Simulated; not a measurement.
# Se4Cu3V, a composed functional: a self-consistent calculation at fixed positions

Program: an electronic-structure code (development build), plane waves with its own PAW datasets. The cell is a crystal's, with a point defect. It was generated, and needn't be a real material.

## Input

Lengths are in Å, energies in eV and positions fractional. Keys for the starting density, mixing and convergence are left out.

```yaml
crystal:
  lattice:
    - [5.641067, -0.052144, 0.112647]
    - [-0.052144, 5.622709, 0.068686]
    - [0.112647, 0.068686, 5.411944]
  atoms:
    - { symbol: Se, position: [0.998519, 0.482467, 0.497055] }
    - { symbol: Cu, position: [0.497471, 0.99944, 0.495937] }
    - { symbol: Cu, position: [0.505727, 0.511837, 0.002283] }
    - { symbol: V, position: [0.500904, 0.489378, 0.51632] }
    - { symbol: Se, position: [0.260705, 0.269801, 0.251472] }
    - { symbol: Cu, position: [0.250626, 0.748157, 0.72779] }
    - { symbol: Se, position: [0.744481, 0.75621, 0.244744] }
    - { symbol: Se, position: [0.746888, 0.24973, 0.750721] }
kpoints:
  mp_grid: { grid: [3, 3, 4], shift: [0.5, 0.5, 0.5] }
magnetization:
  spin_polarized: false
scf:
  occupations: { method: fermi_dirac, width: 0.0268 }
  lower_state_search: "off"
hamiltonian:
  pseudopotentials: { kind: paw }
  xc: { exchange: { rpw86: 0.66, pbe: 0.34 }, correlation: pbesol }
basis:
  ecutwfc: 420
```

## Result

- Free energy: -44866.5649 eV per cell, -5608.3206 eV per atom (its zero depends on the PAW datasets)
- Energy extrapolated to zero smearing: -44866.5577 eV per cell
- Valence electrons: 134
- k-points at the start of the run: 18
- Spin: not polarised

Electrons near each atom are the smooth valence density's integral over a sphere (radii in Å: Se 1.40, Cu 1.40, V 1.40). The spheres may overlap, only waves up to 11 Å⁻¹ are summed, and the values aren't ionic charges.

| Atom | Electrons |
|---|---|
| Se 1 | 15.28 |
| Cu 2 | 18.70 |
| Cu 3 | 18.80 |
| V 4 | 12.47 |
| Se 5 | 15.26 |
| Cu 6 | 18.57 |
| Se 7 | 15.13 |
| Se 8 | 15.24 |

Long-wave Fourier components of the smooth valence density, as its integral over the cell times exp(-iG·r), in electrons:

| h k l | d, Å | Re | Im |
|---|---|---|---|
| 1 0 0 | 5.637 | -33.9 | -2.79 |
| 0 1 0 | 5.621 | -26.4 | 2.58 |
| 0 0 1 | 5.407 | -26.9 | 3.38 |
| 1 -1 0 | 4.019 | -6.22 | 2.81 |
| 1 0 1 | 3.985 | 0.80 | 3.83 |
| 0 1 1 | 3.947 | -13.2 | 1.23 |
| 1 1 0 | 3.942 | 1.11 | -0.19 |
| 0 1 -1 | 3.848 | -6.75 | 1.45 |
| 1 0 -1 | 3.824 | -6.17 | 3.26 |
| 1 1 1 | 3.259 | 31.9 | 49.6 |
| 1 -1 1 | 3.243 | 36.4 | -47.4 |
| 1 -1 -1 | 3.209 | 33.4 | 47.8 |
| 1 1 -1 | 3.117 | 28.0 | -49.6 |
| 2 0 0 | 2.818 | 1.32 | 0.08 |

This state isn't known to be the ground state.
